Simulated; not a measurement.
# F6CdSn, a composed functional: a self-consistent calculation at fixed positions

Program: an electronic-structure code (development build), plane waves with its own PAW datasets. The cell is strained, with displaced atoms. It was generated, and needn't be a real material.

## Input

Lengths are in Å, energies in eV and positions fractional. Keys for the starting density, mixing and convergence are left out.

```yaml
crystal:
  lattice:
    - [5.273782, -0.050665, 0.136895]
    - [-2.680768, 4.810317, -0.167691]
    - [0.15221, -3.292917, 4.993231]
  atoms:
    - { symbol: F, position: [0.420089, 0.252673, 0.273512] }
    - { symbol: F, position: [0.025177, 0.44296, 0.247184] }
    - { symbol: F, position: [0.799127, 0.829634, 0.229375] }
    - { symbol: F, position: [0.614659, 0.756632, 0.720689] }
    - { symbol: F, position: [0.94836, 0.556474, 0.751827] }
    - { symbol: F, position: [0.210346, 0.146413, 0.702043] }
    - { symbol: Cd, position: [0.511961, 0.030619, 0.535327] }
    - { symbol: Sn, position: [0.024938, 0.03932, 0.045835] }
kpoints:
  mp_grid: { grid: [4, 5, 4], shift: [0.5, 0.5, 0.0] }
magnetization:
  spin_polarized: false
scf:
  occupations: { method: fermi_dirac }
  lower_state_search: "off"
hamiltonian:
  pseudopotentials: { kind: paw }
  xc: { exchange: { pbe: 0.33, slater: 0.67 }, correlation: lyp }
basis:
  ecutwfc: 420
```

## Result

- Free energy: -18768.5009 eV per cell, -2346.0626 eV per atom (its zero depends on the PAW datasets)
- Energy extrapolated to zero smearing: -18768.5009 eV per cell
- Valence electrons: 76
- k-points at the start of the run: 40
- Spin: not polarised

Electrons near each atom are the smooth valence density's integral over a sphere (radii in Å: F 0.96, Cd 1.40, Sn 1.40). The spheres may overlap, only waves up to 11 Å⁻¹ are summed, and the values aren't ionic charges.

| Atom | Electrons |
|---|---|
| F 1 | 6.65 |
| F 2 | 6.67 |
| F 3 | 6.67 |
| F 4 | 6.58 |
| F 5 | 6.63 |
| F 6 | 6.62 |
| Cd 7 | 18.47 |
| Sn 8 | 12.61 |

Long-wave Fourier components of the smooth valence density, as its integral over the cell times exp(-iG·r), in electrons:

| h k l | d, Å | Re | Im |
|---|---|---|---|
| 0 0 1 | 4.919 | -9.08 | 0.51 |
| 0 1 -1 | 4.604 | -0.30 | 0.93 |
| 1 0 0 | 4.405 | -0.61 | 1.68 |
| 1 -1 0 | 4.354 | 2.84 | -3.64 |
| 1 -1 1 | 4.052 | 23.1 | -1.96 |
| 0 1 0 | 3.940 | 19.7 | -4.75 |
| 1 0 -1 | 3.850 | 24.3 | 5.56 |
| 0 1 -2 | 2.980 | 23.1 | 7.63 |
| 1 0 1 | 2.908 | 22.4 | -5.14 |
| 1 -1 -1 | 2.803 | 16.9 | 7.12 |
| 1 -2 1 | 2.748 | 8.60 | 0.40 |
| 1 1 -1 | 2.707 | 6.71 | 0.99 |
| 2 -1 0 | 2.634 | 3.39 | 0.74 |
| 1 -1 2 | 2.567 | -8.85 | -1.74 |

This state isn't known to be the ground state.
